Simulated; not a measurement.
# F6PdCd, LDA with spin-orbit coupling: a self-consistent calculation at fixed positions

Program: an electronic-structure code (development build), plane waves with its own PAW datasets. The cell is a known structure type with other elements put in, at an estimated volume. It was generated, and needn't be a real material.

## Input

Lengths are in Å, energies in eV and positions fractional. Keys for the starting density, mixing and convergence are left out.

```yaml
crystal:
  lattice:
    - [2.555178, 4.425693, 0.0]
    - [-2.555178, 4.425693, 0.0]
    - [0.0, -2.950462, 4.711161]
  atoms:
    - { symbol: F, position: [0.244, 0.624, 0.775] }
    - { symbol: F, position: [0.907, 0.244, 0.775] }
    - { symbol: F, position: [0.624, 0.907, 0.775] }
    - { symbol: F, position: [0.756, 0.376, 0.225] }
    - { symbol: F, position: [0.093, 0.756, 0.225] }
    - { symbol: F, position: [0.376, 0.093, 0.225] }
    - { symbol: Pd, position: [0.0, 0.0, 0.0], spin: 1, spin_axis: [0.0, -0.53077, 0.84751] }
    - { symbol: Cd, position: [0.5, 0.5, 0.5] }
kpoints:
  mp_grid: { grid: [4, 4, 4], shift: [0.0, 0.0, 0.0] }
magnetization:
  noncollinear: true
  spin_orbit: true
scf:
  occupations: { method: gaussian, width: 0.0955 }
hamiltonian:
  pseudopotentials: { kind: paw_fr }
  xc: lda
basis:
  ecutwfc: 420
```

## Result

- Free energy: -19725.6163 eV per cell, -2465.7020 eV per atom (its zero depends on the PAW datasets)
- Energy extrapolated to zero smearing: -19725.6163 eV per cell
- Valence electrons: 80
- k-points at the start of the run: 36
- Spin: spinor wavefunctions, with every site's spin moment under 0.01 μB

Electrons near each atom are the smooth valence density's integral over a sphere (radii in Å: F 0.96, Pd 1.40, Cd 1.40). The spheres may overlap, only waves up to 11 Å⁻¹ are summed, and the values aren't ionic charges.

| Atom | Electrons |
|---|---|
| F 1 | 6.68 |
| F 2 | 6.68 |
| F 3 | 6.68 |
| F 4 | 6.68 |
| F 5 | 6.68 |
| F 6 | 6.68 |
| Pd 7 | 18.19 |
| Cd 8 | 18.85 |

Long-wave Fourier components of the smooth valence density, as its integral over the cell times exp(-iG·r), in electrons:

| h k l | d, Å | Re | Im |
|---|---|---|---|
| 0 0 1 | 4.711 | 3.93 | 0.00 |
| 0 1 0 | 4.223 | -0.11 | 0.00 |
| 1 0 0 | 4.223 | -0.11 | 0.00 |
| 1 1 -1 | 4.223 | -0.11 | 0.00 |
| 0 1 -1 | 3.751 | 31.4 | 0.00 |
| 1 0 -1 | 3.751 | 31.4 | 0.00 |
| 1 1 0 | 3.751 | 31.4 | 0.00 |
| 0 1 1 | 2.761 | 20.8 | 0.00 |
| 1 0 1 | 2.761 | 20.8 | 0.00 |
| 1 1 -2 | 2.761 | 20.8 | 0.00 |
| 1 -1 0 | 2.555 | 7.58 | 0.00 |
| 1 2 -1 | 2.555 | 7.58 | 0.00 |
| 2 1 -1 | 2.555 | 7.58 | 0.00 |
| 0 1 -2 | 2.382 | -2.82 | 0.00 |

This state isn't known to be the ground state.
